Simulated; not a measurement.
# Re2Li2S8Te4, a composed functional: a self-consistent calculation at fixed positions

Program: an electronic-structure code (development build), plane waves with its own PAW datasets. The cell is a known structure type with other elements put in, at an estimated volume. It was generated, and needn't be a real material.

## Input

Lengths are in Å, energies in eV and positions fractional. Keys for the starting density, mixing and convergence are left out.

```yaml
crystal:
  lattice:
    - [-5.65950006, 0.0, 0.0]
    - [2.82975053, 0.0, 11.2753872]
    - [2.82975053, 6.36832537, 0.0]
  atoms:
    - { symbol: Re, position: [0.625, 0.25, 0.25] }
    - { symbol: Re, position: [0.375, 0.75, 0.75] }
    - { symbol: Li, position: [0.125, 0.25, 0.25] }
    - { symbol: Li, position: [0.875, 0.75, 0.75] }
    - { symbol: S, position: [0.55626, 0.35648, 0.44028] }
    - { symbol: S, position: [0.80022, 0.35648, 0.05972] }
    - { symbol: S, position: [0.2595, 0.14352, 0.05972] }
    - { symbol: S, position: [0.88402, 0.14352, 0.44028] }
    - { symbol: S, position: [0.44374, 0.64352, 0.55972] }
    - { symbol: S, position: [0.19978, 0.64352, 0.94028] }
    - { symbol: S, position: [0.7405, 0.85648, 0.94028] }
    - { symbol: S, position: [0.11598, 0.85648, 0.55972] }
    - { symbol: Te, position: [0.4466, 0.8932, 0.25] }
    - { symbol: Te, position: [0.8034, 0.6068, 0.25] }
    - { symbol: Te, position: [0.5534, 0.1068, 0.75] }
    - { symbol: Te, position: [0.1966, 0.3932, 0.75] }
kpoints:
  mp_grid: { grid: [4, 2, 3], shift: [0.0, 0.5, 0.0] }
magnetization:
  spin_polarized: false
scf:
  occupations: { method: fermi_dirac, width: 0.0274 }
  lower_state_search: "off"
hamiltonian:
  pseudopotentials: { kind: paw }
  xc: { exchange: { b88: 0.19, pbe: 0.81 }, correlation: pbesol }
basis:
  ecutwfc: 420
```

## Result

- Free energy: -57407.5359 eV per cell, -3587.9710 eV per atom (its zero depends on the PAW datasets)
- Energy extrapolated to zero smearing: -57407.5136 eV per cell
- Valence electrons: 148
- k-points at the start of the run: 12
- Spin: not polarised

Electrons near each atom are the smooth valence density's integral over a sphere (radii in Å: Re 1.40, Li 1.40, S 1.32, Te 1.40). The spheres may overlap, only waves up to 11 Å⁻¹ are summed, and the values aren't ionic charges.

| Atom | Electrons |
|---|---|
| Re 1 | 14.58 |
| Re 2 | 14.58 |
| Li 3 | 3.19 |
| Li 4 | 3.19 |
| S 5 | 5.48 |
| S 6 | 5.48 |
| S 7 | 5.48 |
| S 8 | 5.48 |
| S 9 | 5.48 |
| S 10 | 5.48 |
| S 11 | 5.48 |
| S 12 | 5.48 |
| Te 13 | 13.84 |
| Te 14 | 13.84 |
| Te 15 | 13.84 |
| Te 16 | 13.84 |

Long-wave Fourier components of the smooth valence density, as its integral over the cell times exp(-iG·r), in electrons:

| h k l | d, Å | Re | Im |
|---|---|---|---|
| 0 2 0 | 5.638 | -26.2 | 0.00 |
| 0 1 1 | 5.545 | -7.05 | 0.00 |
| 0 1 -1 | 5.545 | 7.05 | 0.00 |
| 1 0 0 | 5.041 | -28.7 | 0.00 |
| 1 0 -1 | 5.041 | -28.7 | 0.00 |
| 1 -1 0 | 5.041 | -28.7 | 0.00 |
| 1 -1 -1 | 5.041 | 28.7 | 0.00 |
| 1 1 0 | 4.261 | -8.25 | 0.00 |
| 1 1 -1 | 4.261 | 8.25 | 0.00 |
| 1 -2 0 | 4.261 | -8.25 | 0.00 |
| 1 -2 -1 | 4.261 | -8.25 | 0.00 |
| 1 2 0 | 3.399 | 23.0 | 0.00 |
| 1 2 -1 | 3.399 | 23.0 | 0.00 |
| 1 -3 0 | 3.399 | 23.0 | 0.00 |

This state isn't known to be the ground state.
